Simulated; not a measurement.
# O2H2Li2, r2SCAN: a self-consistent calculation at fixed positions

Program: an electronic-structure code (development build), plane waves with its own PAW datasets. The cell is strained, with displaced atoms. It was generated, and needn't be a real material.

## Input

Lengths are in Å, energies in eV and positions fractional. Keys for the starting density, mixing and convergence are left out.

```yaml
crystal:
  lattice:
    - [3.430413, 0.021733, -0.012928]
    - [0.021733, 3.445099, -0.015353]
    - [-0.015801, -0.018765, 4.29402]
  atoms:
    - { symbol: O, position: [8.1e-05, 0.499521, 0.19432] }
    - { symbol: O, position: [0.500614, 0.003942, 0.802987] }
    - { symbol: H, position: [0.99774, 0.500955, 0.409078] }
    - { symbol: H, position: [0.500173, 2.9e-05, 0.589999] }
    - { symbol: Li, position: [0.005203, 0.006306, 0.001134] }
    - { symbol: Li, position: [0.501504, 0.497392, 0.9966] }
kpoints:
  mp_grid: { grid: [5, 5, 4], shift: [0.5, 0.5, 0.0] }
magnetization:
  spin_polarized: false
scf:
  occupations: { method: cold, width: 0.2272 }
  lower_state_search: "off"
hamiltonian:
  pseudopotentials: { kind: paw }
  xc: r2scan
basis:
  ecutwfc: 500
```

## Result

- Free energy: -1583.8501 eV per cell, -263.9750 eV per atom (its zero depends on the PAW datasets)
- Energy extrapolated to zero smearing: -1583.8501 eV per cell
- Valence electrons: 20
- k-points at the start of the run: 51
- Spin: not polarised

Electrons near each atom are the smooth valence density's integral over a sphere (radii in Å: O 0.95, H 0.66, Li 1.40). The spheres may overlap, only waves up to 11 Å⁻¹ are summed, and the values aren't ionic charges.

| Atom | Electrons |
|---|---|
| O 1 | 5.96 |
| O 2 | 5.97 |
| H 3 | 1.18 |
| H 4 | 1.21 |
| Li 5 | 4.06 |
| Li 6 | 4.06 |

Long-wave Fourier components of the smooth valence density, as the integral over the cell of the density times exp(-iG·r), in electrons:

| h k l | d, Å | Re | Im |
|---|---|---|---|
| 0 0 1 | 4.294 | 7.02 | 0.06 |
| 0 1 0 | 3.445 | 0.00 | -0.25 |
| 1 0 0 | 3.430 | 0.00 | -0.02 |
| 0 1 -1 | 2.699 | -0.16 | -8.74 |
| 1 0 -1 | 2.690 | 0.08 | 8.63 |
| 0 1 1 | 2.675 | 0.02 | 8.40 |
| 1 0 1 | 2.670 | 0.05 | -8.66 |
| 1 1 0 | 2.446 | -5.17 | -0.01 |
| 1 -1 0 | 2.416 | -5.08 | -0.11 |
| 0 0 2 | 2.147 | -1.87 | -0.04 |
| 1 1 -1 | 2.136 | 1.61 | -0.08 |
| 1 1 1 | 2.115 | 1.41 | -0.07 |
| 1 -1 1 | 2.106 | 1.60 | -0.04 |
| 1 -1 -1 | 2.104 | 1.44 | -0.05 |

This state isn't known to be the ground state.
